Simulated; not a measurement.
# Au4Y2, r2SCAN: a self-consistent calculation at fixed positions

Program: an electronic-structure code (development build), plane waves with its own PAW datasets. The cell is a known structure type with other elements put in, at an estimated volume. It was generated, and needn't be a real material.

## Input

Lengths are in Å, energies in eV and positions fractional. Keys for the starting density, mixing and convergence are left out.

```yaml
crystal:
  lattice:
    - [-2.275326, 3.639571, 3.857175]
    - [4.550653, 0.0, 0.0]
    - [2.275326, 3.639571, -3.857175]
  atoms:
    - { symbol: Au, position: [0.214, 0.162, 0.89] }
    - { symbol: Au, position: [0.61, 0.162, 0.286] }
    - { symbol: Au, position: [0.786, 0.838, 0.11] }
    - { symbol: Au, position: [0.39, 0.838, 0.714] }
    - { symbol: "Y", position: [0.796, 0.546, 0.704] }
    - { symbol: "Y", position: [0.204, 0.454, 0.296] }
kpoints:
  mp_grid: { grid: [4, 5, 4], shift: [0.5, 0.0, 0.5] }
magnetization:
  spin_polarized: false
scf:
  occupations: { method: fermi_dirac }
  lower_state_search: "off"
hamiltonian:
  pseudopotentials: { kind: paw }
  xc: r2scan
basis:
  ecutwfc: 500
```

## Result

- Free energy: -60378.1966 eV per cell, -10063.0328 eV per atom (its zero depends on the PAW datasets)
- Energy extrapolated to zero smearing: -60378.1362 eV per cell
- Valence electrons: 98
- k-points at the start of the run: 26
- Spin: not polarised

Electrons near each atom are the smooth valence density's integral over a sphere (radii in Å: Au 1.40, Y 1.40). The spheres may overlap, only waves up to 11 Å⁻¹ are summed, and the values aren't ionic charges.

| Atom | Electrons |
|---|---|
| Au 1 | 18.06 |
| Au 2 | 18.06 |
| Au 3 | 18.06 |
| Au 4 | 18.06 |
| Y 5 | 8.74 |
| Y 6 | 8.74 |

Long-wave Fourier components of the smooth valence density, as the integral over the cell of the density times exp(-iG·r), in electrons:

| h k l | d, Å | Re | Im |
|---|---|---|---|
| 0 0 1 | 5.294 | 12.9 | 0.00 |
| 1 0 0 | 5.294 | -12.9 | 0.00 |
| 0 1 0 | 3.920 | 17.0 | 0.00 |
| 1 -1 -1 | 3.920 | 17.0 | 0.00 |
| 1 0 -1 | 3.857 | -14.1 | 0.00 |
| 1 0 1 | 3.640 | 30.6 | 0.00 |
| 0 1 -1 | 2.728 | 17.2 | 0.00 |
| 1 1 0 | 2.728 | -17.2 | 0.00 |
| 1 -1 -2 | 2.728 | 17.2 | 0.00 |
| 2 -1 -1 | 2.728 | -17.2 | 0.00 |
| 0 1 2 | 2.667 | 26.0 | 0.00 |
| 1 1 1 | 2.667 | 26.0 | 0.00 |
| 1 -1 1 | 2.667 | 26.0 | 0.00 |
| 2 -1 0 | 2.667 | 26.0 | 0.00 |

This state isn't known to be the ground state.
